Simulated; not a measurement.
# P2O8Tb2, a composed functional: a self-consistent calculation at fixed positions

Program: an electronic-structure code (development build), plane waves with its own PAW datasets. The cell is a known structure type with other elements put in, at an estimated volume. It was generated, and needn't be a real material.

## Input

Lengths are in Å, energies in eV and positions fractional. Keys for the starting density, mixing and convergence are left out.

```yaml
crystal:
  lattice:
    - [-3.48542477, 3.48542477, 3.05874103]
    - [3.48542477, -3.48542477, 3.05874103]
    - [3.48542477, 3.48542477, -3.05874103]
  atoms:
    - { symbol: P, position: [0.625, 0.375, 0.25] }
    - { symbol: P, position: [0.375, 0.625, 0.75] }
    - { symbol: O, position: [0.298, 0.234, 0.064] }
    - { symbol: O, position: [0.234, 0.67, 0.936] }
    - { symbol: O, position: [0.67, 0.234, 0.436] }
    - { symbol: O, position: [0.234, 0.298, 0.564] }
    - { symbol: O, position: [0.702, 0.766, 0.936] }
    - { symbol: O, position: [0.766, 0.702, 0.436] }
    - { symbol: O, position: [0.33, 0.766, 0.564] }
    - { symbol: O, position: [0.766, 0.33, 0.064] }
    - { symbol: Tb, position: [0.875, 0.125, 0.75] }
    - { symbol: Tb, position: [0.125, 0.875, 0.25] }
kpoints:
  mp_grid: { grid: [4, 4, 4], shift: [0.0, 0.0, 0.0] }
magnetization:
  spin_polarized: false
scf:
  occupations: { method: fermi_dirac }
  lower_state_search: "off"
hamiltonian:
  pseudopotentials: { kind: paw }
  xc:
    exchange: { pbe: { weight: 1.0, kappa: 0.963, mu: 0.2645 } }
    correlation: pbe
basis:
  ecutwfc: 420
```

## Result

- Free energy: -26108.8477 eV per cell, -2175.7373 eV per atom (its zero depends on the PAW datasets)
- Energy extrapolated to zero smearing: -26108.1201 eV per cell
- Valence electrons: 96
- k-points at the start of the run: 13
- Spin: not polarised

Electrons near each atom are the smooth valence density's integral over a sphere (radii in Å: P 1.39, O 0.95, Tb 1.40). The spheres may overlap, only waves up to 11 Å⁻¹ are summed, and the values aren't ionic charges.

| Atom | Electrons |
|---|---|
| P 1 | 9.41 |
| P 2 | 9.41 |
| O 3 | 5.90 |
| O 4 | 5.90 |
| O 5 | 5.90 |
| O 6 | 5.90 |
| O 7 | 5.90 |
| O 8 | 5.90 |
| O 9 | 5.90 |
| O 10 | 5.90 |
| Tb 11 | 16.78 |
| Tb 12 | 16.78 |

Long-wave Fourier components of the smooth valence density, as its integral over the cell times exp(-iG·r), in electrons:

| h k l | d, Å | Re | Im |
|---|---|---|---|
| 1 0 0 | 4.598 | 10.5 | 0.00 |
| 0 1 0 | 4.598 | 10.5 | 0.00 |
| 0 1 -1 | 4.598 | -10.5 | 0.00 |
| 1 0 -1 | 4.598 | 10.5 | 0.00 |
| 1 -1 1 | 3.485 | -35.5 | 0.00 |
| 1 -1 -1 | 3.485 | 35.5 | 0.00 |
| 1 0 1 | 2.778 | -5.78 | 0.00 |
| 0 1 1 | 2.778 | 5.78 | 0.00 |
| 0 1 -2 | 2.778 | -5.78 | 0.00 |
| 1 0 -2 | 2.778 | -5.78 | 0.00 |
| 1 -2 0 | 2.778 | -5.78 | 0.00 |
| 1 -2 1 | 2.778 | -5.78 | 0.00 |
| 2 -1 0 | 2.778 | -5.78 | 0.00 |
| 2 -1 -1 | 2.778 | 5.78 | 0.00 |

A later search on this cell and these settings reached a state 1.5 meV per atom lower, so the state above isn't the ground state.
